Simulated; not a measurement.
# CaTiO3, a composed functional: a self-consistent calculation at fixed positions

Program: an electronic-structure code (development build), plane waves with its own PAW datasets. The cell matches entry 1011210 of the Crystallography Open Database, at 1.049 times its volume per atom.

## Input

Lengths are in Å, energies in eV and positions fractional. Keys for the starting density, mixing and convergence are left out.

```yaml
crystal:
  lattice:
    - [2.69366169, 2.72617666, 0.0]
    - [2.69366169, -2.72617666, 0.0]
    - [0.0, 0.0, -3.83778205]
  atoms:
    - { symbol: Ca, position: [0.5, 0.5, 0.0] }
    - { symbol: Ti, position: [0.0, 0.0, 0.5] }
    - { symbol: O, position: [0.0, 0.0, 0.0] }
    - { symbol: O, position: [0.5, 0.0, 0.5] }
    - { symbol: O, position: [0.0, 0.5, 0.5] }
kpoints:
  mp_grid: { grid: [5, 5, 5], shift: [0.5, 0.5, 0.0] }
magnetization:
  spin_polarized: false
scf:
  occupations: { method: fermi_dirac }
  lower_state_search: "off"
hamiltonian:
  pseudopotentials: { kind: paw }
  xc: { exchange: pbe, correlation: pbe }
basis:
  ecutwfc: 420
```

## Result

- Free energy: -6026.7764 eV per cell, -1205.3553 eV per atom (its zero depends on the PAW datasets)
- Energy extrapolated to zero smearing: -6026.7764 eV per cell
- Valence electrons: 40
- k-points at the start of the run: 27
- Spin: not polarised

Electrons near each atom are the smooth valence density's integral over a sphere (radii in Å: Ca 1.40, Ti 1.40, O 0.95). The spheres may overlap, only waves up to 11 Å⁻¹ are summed, and the values aren't ionic charges.

| Atom | Electrons |
|---|---|
| Ca 1 | 8.37 |
| Ti 2 | 12.41 |
| O 3 | 5.76 |
| O 4 | 5.76 |
| O 5 | 5.76 |

Long-wave Fourier components of the smooth valence density, as the integral over the cell of the density times exp(-iG·r), in electrons:

| h k l | d, Å | Re | Im |
|---|---|---|---|
| 0 0 1 | 3.838 | -6.90 | 0.00 |
| 0 1 0 | 3.832 | 6.89 | 0.00 |
| 1 0 0 | 3.832 | 6.89 | 0.00 |
| 1 -1 0 | 2.726 | 7.53 | 0.00 |
| 0 1 1 | 2.712 | -7.49 | 0.00 |
| 0 1 -1 | 2.712 | -7.49 | 0.00 |
| 1 0 1 | 2.712 | -7.49 | 0.00 |
| 1 0 -1 | 2.712 | -7.49 | 0.00 |
| 1 1 0 | 2.694 | 7.45 | 0.00 |
| 1 -1 1 | 2.223 | 9.18 | 0.00 |
| 1 -1 -1 | 2.223 | 9.18 | 0.00 |
| 1 1 1 | 2.205 | 9.08 | 0.00 |
| 1 1 -1 | 2.205 | 9.08 | 0.00 |
| 0 0 2 | 1.919 | 16.5 | 0.00 |

This state isn't known to be the ground state.
